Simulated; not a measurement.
# Fe6Ge6Mg, PBE: a self-consistent calculation at fixed positions

Program: an electronic-structure code (development build), plane waves with its own PAW datasets. The cell matches entry 1535623 of the Crystallography Open Database, at 0.980 times its volume per atom.

## Input

Lengths are in Å, energies in eV and positions fractional. Keys for the starting density, mixing and convergence are left out.

```yaml
crystal:
  lattice:
    - [2.516805, 4.359233, 0.0]
    - [-2.516805, 4.359233, 0.0]
    - [0.0, 0.0, 7.991984]
  atoms:
    - { symbol: Fe, position: [0.5, 0.5, 0.2496] }
    - { symbol: Fe, position: [0.5, 0.0, 0.2496] }
    - { symbol: Fe, position: [0.0, 0.5, 0.2496] }
    - { symbol: Fe, position: [0.0, 0.5, 0.7504] }
    - { symbol: Fe, position: [0.5, 0.0, 0.7504] }
    - { symbol: Fe, position: [0.5, 0.5, 0.7504] }
    - { symbol: Ge, position: [0.3333, 0.3334, 0.0] }
    - { symbol: Ge, position: [0.6666, 0.6667, 0.0] }
    - { symbol: Mg, position: [0.0, 0.0, 0.0] }
    - { symbol: Ge, position: [0.0, 0.0, 0.3408] }
    - { symbol: Ge, position: [0.0, 0.0, 0.6592] }
    - { symbol: Ge, position: [0.3333, 0.3334, 0.5] }
    - { symbol: Ge, position: [0.6666, 0.6667, 0.5] }
kpoints:
  mp_grid: { grid: [4, 4, 3], shift: [0.0, 0.0, 0.5] }
magnetization:
  spin_polarized: false
scf:
  occupations: { method: fermi_dirac }
  lower_state_search: "off"
hamiltonian:
  pseudopotentials: { kind: paw }
  xc: pbe
basis:
  ecutwfc: 420
```

## Result

- Free energy: -54577.4922 eV per cell, -4198.2686 eV per atom (its zero depends on the PAW datasets)
- Energy extrapolated to zero smearing: -54577.1263 eV per cell
- Valence electrons: 190
- k-points at the start of the run: 14
- Spin: not polarised

Electrons near each atom are the smooth valence density's integral over a sphere (radii in Å: Fe 1.40, Ge 1.40, Mg 1.40). The spheres may overlap, only waves up to 11 Å⁻¹ are summed, and the values aren't ionic charges.

| Atom | Electrons |
|---|---|
| Fe 1 | 16.20 |
| Fe 2 | 16.20 |
| Fe 3 | 16.20 |
| Fe 4 | 16.20 |
| Fe 5 | 16.20 |
| Fe 6 | 16.20 |
| Ge 7 | 13.36 |
| Ge 8 | 13.36 |
| Mg 9 | 8.94 |
| Ge 10 | 13.13 |
| Ge 11 | 13.13 |
| Ge 12 | 13.32 |
| Ge 13 | 13.32 |

Long-wave Fourier components of the smooth valence density, as its integral over the cell times exp(-iG·r), in electrons:

| h k l | d, Å | Re | Im |
|---|---|---|---|
| 0 0 1 | 7.992 | -4.61 | 0.00 |
| 0 1 0 | 4.359 | -18.9 | 0.01 |
| 1 0 0 | 4.359 | -18.9 | -0.01 |
| 1 1 0 | 4.359 | -18.9 | 0.00 |
| 0 0 2 | 3.996 | -35.8 | 0.00 |
| 0 1 1 | 3.827 | -4.08 | 0.00 |
| 0 1 -1 | 3.827 | -4.08 | 0.00 |
| 1 0 1 | 3.827 | -4.08 | 0.00 |
| 1 0 -1 | 3.827 | -4.08 | 0.00 |
| 1 1 1 | 3.827 | -4.08 | 0.00 |
| 1 1 -1 | 3.827 | -4.08 | 0.00 |
| 0 1 2 | 2.946 | 2.64 | 0.01 |
| 0 1 -2 | 2.946 | 2.64 | 0.01 |
| 1 0 2 | 2.946 | 2.64 | -0.01 |

This state isn't known to be the ground state.
